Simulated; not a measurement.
# Rh2Ga2Cu, r2SCAN: a self-consistent calculation at fixed positions

Program: an electronic-structure code (development build), plane waves with its own PAW datasets. The cell is a known structure type with other elements put in, at an estimated volume. It was generated, and needn't be a real material.

## Input

Lengths are in Å, energies in eV and positions fractional. Keys for the starting density, mixing and convergence are left out.

```yaml
crystal:
  lattice:
    - [0.0, 3.82149519, 0.0]
    - [3.82149519, 0.0, 0.0]
    - [1.91074809, 1.91074809, -4.77569011]
  atoms:
    - { symbol: Rh, position: [0.75, 0.25, 0.5] }
    - { symbol: Rh, position: [0.25, 0.75, 0.5] }
    - { symbol: Ga, position: [0.373, 0.373, 0.254] }
    - { symbol: Ga, position: [0.627, 0.627, 0.746] }
    - { symbol: Cu, position: [0.0, 0.0, 0.0] }
kpoints:
  mp_grid: { grid: [5, 5, 4], shift: [0.5, 0.5, 0.5] }
magnetization:
  spin_polarized: false
scf:
  occupations: { method: fermi_dirac }
  lower_state_search: "off"
hamiltonian:
  pseudopotentials: { kind: paw }
  xc: r2scan
basis:
  ecutwfc: 500
```

## Result

- Free energy: -27041.0597 eV per cell, -5408.2119 eV per atom (its zero depends on the PAW datasets)
- Energy extrapolated to zero smearing: -27041.0215 eV per cell
- Valence electrons: 79
- k-points at the start of the run: 30
- Spin: not polarised

Electrons near each atom are the smooth valence density's integral over a sphere (radii in Å: Rh 1.40, Ga 1.40, Cu 1.40). The spheres may overlap, only waves up to 11 Å⁻¹ are summed, and the values aren't ionic charges.

| Atom | Electrons |
|---|---|
| Rh 1 | 16.93 |
| Rh 2 | 16.93 |
| Ga 3 | 13.22 |
| Ga 4 | 13.22 |
| Cu 5 | 18.19 |

Long-wave Fourier components of the smooth valence density, as its integral over the cell times exp(-iG·r), in electrons:

| h k l | d, Å | Re | Im |
|---|---|---|---|
| 0 0 1 | 4.776 | -11.8 | 0.00 |
| 0 1 0 | 3.548 | 1.78 | 0.00 |
| 0 1 1 | 3.548 | 1.78 | 0.00 |
| 1 0 0 | 3.548 | 1.78 | 0.00 |
| 1 0 1 | 3.548 | 1.78 | 0.00 |
| 1 1 1 | 2.702 | 11.4 | 0.00 |
| 1 -1 0 | 2.702 | 11.4 | 0.00 |
| 0 1 2 | 2.446 | 25.0 | 0.00 |
| 1 0 2 | 2.446 | 25.0 | 0.00 |
| 0 1 -1 | 2.446 | 25.0 | 0.00 |
| 1 0 -1 | 2.446 | 25.0 | 0.00 |
| 0 0 2 | 2.388 | 14.1 | 0.00 |
| 1 1 2 | 2.352 | 29.1 | 0.00 |
| 1 1 0 | 2.352 | 29.1 | 0.00 |

This state isn't known to be the ground state.
